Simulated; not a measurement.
# Lu2Cl2O4H4, a composed functional: a self-consistent calculation at fixed positions

Program: an electronic-structure code (development build), plane waves with its own PAW datasets. The cell is a slab in vacuum. It was generated, and needn't be a real material.

## Input

Lengths are in Å, energies in eV and positions fractional. Keys for the starting density, mixing and convergence are left out.

```yaml
crystal:
  lattice:
    - [7.197689, 0.0, 0.0]
    - [1.471835, 6.543528, 0.0]
    - [0.0, 0.0, 10.571326]
  atoms:
    - { symbol: Lu, position: [0.910704, 0.070364, 0.213844] }
    - { symbol: Lu, position: [0.454027, 0.847362, 0.201538] }
    - { symbol: Cl, position: [0.820078, 0.416562, 0.05538] }
    - { symbol: Cl, position: [0.28712, 0.562378, 0.069293] }
    - { symbol: O, position: [0.91827, 0.904218, 0.02032] }
    - { symbol: O, position: [0.202684, 0.068927, 0.105787] }
    - { symbol: H, position: [0.898025, 0.759385, 0.028645] }
    - { symbol: H, position: [0.217538, 0.214507, 0.102573] }
    - { symbol: O, position: [0.581832, 0.129279, 0.144109] }
    - { symbol: O, position: [0.777837, 0.788125, 0.270098] }
    - { symbol: H, position: [0.510035, 0.251793, 0.175914] }
    - { symbol: H, position: [0.85665, 0.651027, 0.242653] }
kpoints:
  mp_grid: { grid: [3, 3, 1], shift: [0.0, 0.5, 0.0] }
magnetization:
  spin_polarized: false
scf:
  occupations: { method: fermi_dirac }
  lower_state_search: "off"
hamiltonian:
  pseudopotentials: { kind: paw }
  xc: { exchange: { b88: 0.84, pbe: 0.16 }, correlation: pbesol }
basis:
  ecutwfc: 420
```

## Result

- Free energy: -34071.4367 eV per cell, -2839.2864 eV per atom (its zero depends on the PAW datasets)
- Energy extrapolated to zero smearing: -34071.3916 eV per cell
- Valence electrons: 92
- k-points at the start of the run: 5
- Spin: not polarised

Electrons near each atom are the smooth valence density's integral over a sphere (radii in Å: Lu 1.40, Cl 1.28, O 0.95, H 0.66). The spheres may overlap, only waves up to 11 Å⁻¹ are summed, and the values aren't ionic charges.

| Atom | Electrons |
|---|---|
| Lu 1 | 22.71 |
| Lu 2 | 22.62 |
| Cl 3 | 6.15 |
| Cl 4 | 6.13 |
| O 5 | 5.66 |
| O 6 | 5.75 |
| H 7 | 0.94 |
| H 8 | 0.95 |
| O 9 | 5.82 |
| O 10 | 5.77 |
| H 11 | 1.15 |
| H 12 | 0.94 |

Long-wave Fourier components of the smooth valence density, as its integral over the cell times exp(-iG·r), in electrons:

| h k l | d, Å | Re | Im |
|---|---|---|---|
| 0 0 1 | 10.571 | 41.0 | -68.2 |
| 1 0 0 | 7.022 | 2.07 | 11.7 |
| 0 1 0 | 6.543 | 37.1 | 10.2 |
| 1 0 1 | 5.849 | 12.5 | 2.88 |
| 1 0 -1 | 5.849 | -7.38 | -2.98 |
| 0 1 1 | 5.564 | 18.3 | -34.3 |
| 0 1 -1 | 5.564 | 1.10 | 34.9 |
| 1 1 0 | 5.417 | 11.7 | -10.2 |
| 0 0 2 | 5.286 | -28.9 | -42.5 |
| 1 1 1 | 4.821 | -4.87 | -10.0 |
| 1 1 -1 | 4.821 | 19.0 | 5.69 |
| 1 -1 0 | 4.336 | 0.55 | 23.9 |
| 1 0 2 | 4.223 | 4.06 | -4.02 |
| 1 0 -2 | 4.223 | 9.98 | -14.5 |

This state isn't known to be the ground state.
